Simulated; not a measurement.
# Ni4Ga4, PBE: a self-consistent calculation at fixed positions

Program: an electronic-structure code (development build), plane waves with its own PAW datasets. The cell is strained, with displaced atoms. It was generated, and needn't be a real material.

## Input

Lengths are in Å, energies in eV and positions fractional. Keys for the starting density, mixing and convergence are left out.

```yaml
crystal:
  lattice:
    - [2.833898, 2.751988, -2.936774]
    - [-2.904778, 2.777262, 2.891167]
    - [2.848397, -0.058244, 2.89303]
  atoms:
    - { symbol: Ni, position: [0.305696, 0.306579, 0.495872] }
    - { symbol: Ni, position: [0.746552, 0.720058, 0.607503] }
    - { symbol: Ni, position: [0.476953, 0.952082, 0.019579] }
    - { symbol: Ni, position: [0.126216, 0.547008, 0.942898] }
    - { symbol: Ga, position: [0.028588, 0.026686, 0.996837] }
    - { symbol: Ga, position: [0.513086, 0.528157, 0.045845] }
    - { symbol: Ga, position: [0.729675, 0.274388, 0.434377] }
    - { symbol: Ga, position: [0.31666, 0.753657, 0.508346] }
kpoints:
  mp_grid: { grid: [4, 4, 5], shift: [0.5, 0.0, 0.5] }
magnetization:
  spin_polarized: false
scf:
  occupations: { method: fermi_dirac }
  lower_state_search: "off"
hamiltonian:
  pseudopotentials: { kind: paw }
  xc: pbe
basis:
  ecutwfc: 420
```

## Result

- Free energy: -38488.6870 eV per cell, -4811.0859 eV per atom (its zero depends on the PAW datasets)
- Energy extrapolated to zero smearing: -38488.6461 eV per cell
- Valence electrons: 124
- k-points at the start of the run: 40
- Spin: not polarised

Electrons near each atom are the smooth valence density's integral over a sphere (radii in Å: Ni 1.38, Ga 1.40). The spheres may overlap, only waves up to 11 Å⁻¹ are summed, and the values aren't ionic charges.

| Atom | Electrons |
|---|---|
| Ni 1 | 18.38 |
| Ni 2 | 18.36 |
| Ni 3 | 18.53 |
| Ni 4 | 18.73 |
| Ga 5 | 12.43 |
| Ga 6 | 13.49 |
| Ga 7 | 12.54 |
| Ga 8 | 13.16 |

Long-wave Fourier components of the smooth valence density, as its integral over the cell times exp(-iG·r), in electrons:

| h k l | d, Å | Re | Im |
|---|---|---|---|
| 0 1 0 | 4.594 | -9.95 | 10.3 |
| 1 0 0 | 4.565 | -16.3 | -12.8 |
| 1 -1 0 | 4.089 | 3.02 | 9.31 |
| 0 0 1 | 4.058 | 2.77 | 6.33 |
| 1 0 -1 | 3.084 | 7.03 | -18.1 |
| 0 1 -1 | 3.065 | 22.4 | 13.8 |
| 0 1 1 | 3.018 | -4.33 | 4.89 |
| 1 0 1 | 2.985 | 4.07 | -1.78 |
| 1 -1 -1 | 2.903 | -13.0 | 3.23 |
| 1 -1 1 | 2.858 | -15.9 | 15.3 |
| 1 1 0 | 2.764 | -7.54 | 2.62 |
| 1 -2 0 | 2.451 | -1.04 | 2.22 |
| 2 -1 0 | 2.438 | 15.4 | 8.68 |
| 1 1 -1 | 2.316 | 5.62 | 10.2 |

This state isn't known to be the ground state.
